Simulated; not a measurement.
# NClSr2, a composed functional: a self-consistent calculation at fixed positions

Program: an electronic-structure code (development build), plane waves with its own PAW datasets. The cell is strained, with displaced atoms. It was generated, and needn't be a real material.

## Input

Lengths are in Å, energies in eV and positions fractional. Keys for the starting density, mixing and convergence are left out.

```yaml
crystal:
  lattice:
    - [1.950944, 3.328385, 0.007942]
    - [-1.935005, 3.319183, 0.004146]
    - [0.001488, -2.203354, 6.919428]
  atoms:
    - { symbol: "N", position: [0.474641, 0.502365, 0.464983] }
    - { symbol: Cl, position: [0.036299, 0.04704, 0.000664] }
    - { symbol: Sr, position: [0.25317, 0.22468, 0.710473] }
    - { symbol: Sr, position: [0.762683, 0.818902, 0.302239] }
kpoints:
  mp_grid: { grid: [5, 5, 3], shift: [0.5, 0.0, 0.5] }
magnetization:
  spin_polarized: false
scf:
  occupations: { method: fermi_dirac, width: 0.0133 }
  lower_state_search: "off"
hamiltonian:
  pseudopotentials: { kind: paw }
  xc: { exchange: r2scan, correlation: pbe }
basis:
  ecutwfc: 500
```

## Result

- Free energy: -8584.2215 eV per cell, -2146.0554 eV per atom (its zero depends on the PAW datasets)
- Energy extrapolated to zero smearing: -8584.2215 eV per cell
- Valence electrons: 32
- k-points at the start of the run: 38
- Spin: not polarised

Electrons near each atom are the smooth valence density's integral over a sphere (radii in Å: N 1.02, Cl 1.28, Sr 1.40). The spheres may overlap, only waves up to 11 Å⁻¹ are summed, and the values aren't ionic charges.

| Atom | Electrons |
|---|---|
| N 1 | 4.72 |
| Cl 2 | 6.33 |
| Sr 3 | 8.07 |
| Sr 4 | 8.20 |

Long-wave Fourier components of the smooth valence density, as its integral over the cell times exp(-iG·r), in electrons:

| h k l | d, Å | Re | Im |
|---|---|---|---|
| 0 0 1 | 6.923 | -3.49 | -0.99 |
| 0 0 2 | 3.462 | -1.17 | 2.43 |
| 1 0 0 | 3.320 | 0.35 | -1.55 |
| 0 1 0 | 3.305 | 2.90 | -1.51 |
| 1 1 -1 | 3.280 | -0.84 | -1.69 |
| 1 0 -1 | 3.195 | -2.15 | -1.01 |
| 0 1 -1 | 3.186 | -2.58 | -1.03 |
| 1 1 0 | 3.169 | -2.22 | 0.36 |
| 1 0 1 | 2.826 | 14.6 | -0.23 |
| 0 1 1 | 2.814 | 13.6 | -1.54 |
| 1 1 -2 | 2.795 | 14.3 | -3.44 |
| 1 0 -2 | 2.609 | 3.80 | 0.29 |
| 0 1 -2 | 2.607 | 2.04 | 0.36 |
| 1 1 1 | 2.600 | 3.90 | -3.42 |

This state isn't known to be the ground state.
